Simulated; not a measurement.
# Bi4Hf2Se6, a composed functional: a self-consistent calculation at fixed positions

Program: an electronic-structure code (development build), plane waves with its own PAW datasets. The cell is a known structure type with other elements put in, at an estimated volume. It was generated, and needn't be a real material.

## Input

Lengths are in Å, energies in eV and positions fractional. Keys for the starting density, mixing and convergence are left out.

```yaml
crystal:
  lattice:
    - [8.323488, 0.0, 0.0]
    - [0.0, 3.96168, 0.0]
    - [-1.403052, 0.0, 10.751502]
  atoms:
    - { symbol: Bi, position: [0.06445, 0.25, 0.65805] }
    - { symbol: Bi, position: [0.93555, 0.75, 0.34195] }
    - { symbol: Bi, position: [0.74973, 0.25, 0.00293] }
    - { symbol: Bi, position: [0.25027, 0.75, 0.99707] }
    - { symbol: Hf, position: [0.4096, 0.25, 0.33423] }
    - { symbol: Hf, position: [0.5904, 0.75, 0.66577] }
    - { symbol: Se, position: [0.13036, 0.25, 0.19044] }
    - { symbol: Se, position: [0.86964, 0.75, 0.80956] }
    - { symbol: Se, position: [0.45271, 0.25, 0.78917] }
    - { symbol: Se, position: [0.54729, 0.75, 0.21083] }
    - { symbol: Se, position: [0.69076, 0.25, 0.51355] }
    - { symbol: Se, position: [0.30924, 0.75, 0.48645] }
kpoints:
  mp_grid: { grid: [2, 5, 2], shift: [0.5, 0.0, 0.5] }
magnetization:
  spin_polarized: false
scf:
  occupations: { method: fermi_dirac }
  lower_state_search: "off"
hamiltonian:
  pseudopotentials: { kind: paw }
  xc: { exchange: { pbe: 0.49, b88: 0.51 }, correlation: lyp }
basis:
  ecutwfc: 420
```

## Result

- Free energy: -113922.2047 eV per cell, -9493.5171 eV per atom (its zero depends on the PAW datasets)
- Energy extrapolated to zero smearing: -113922.0081 eV per cell
- Valence electrons: 208
- k-points at the start of the run: 6
- Spin: not polarised

Electrons near each atom are the smooth valence density's integral over a sphere (radii in Å: Bi 1.40, Hf 1.40, Se 1.40). The spheres may overlap, only waves up to 11 Å⁻¹ are summed, and the values aren't ionic charges.

| Atom | Electrons |
|---|---|
| Bi 1 | 12.63 |
| Bi 2 | 12.63 |
| Bi 3 | 12.64 |
| Bi 4 | 12.64 |
| Hf 5 | 23.82 |
| Hf 6 | 23.82 |
| Se 7 | 14.97 |
| Se 8 | 14.97 |
| Se 9 | 15.02 |
| Se 10 | 15.02 |
| Se 11 | 15.10 |
| Se 12 | 15.10 |

Long-wave Fourier components of the smooth valence density, as its integral over the cell times exp(-iG·r), in electrons:

| h k l | d, Å | Re | Im |
|---|---|---|---|
| 0 0 1 | 10.752 | -24.4 | 0.00 |
| 1 0 0 | 8.254 | -35.3 | 0.00 |
| 1 0 -1 | 6.999 | 45.1 | 0.00 |
| 1 0 1 | 6.173 | -8.45 | 0.00 |
| 0 0 2 | 5.376 | -25.3 | 0.00 |
| 1 0 -2 | 4.797 | 1.49 | 0.00 |
| 1 0 2 | 4.260 | 16.2 | 0.00 |
| 2 0 0 | 4.127 | 11.5 | 0.00 |
| 2 0 -1 | 4.031 | -21.3 | 0.00 |
| 0 1 1 | 3.717 | -14.9 | 0.00 |
| 0 1 -1 | 3.717 | 14.9 | 0.00 |
| 2 0 1 | 3.696 | -4.82 | 0.00 |
| 0 0 3 | 3.584 | 13.7 | 0.00 |
| 1 1 0 | 3.571 | -11.6 | 0.00 |

This state isn't known to be the ground state.
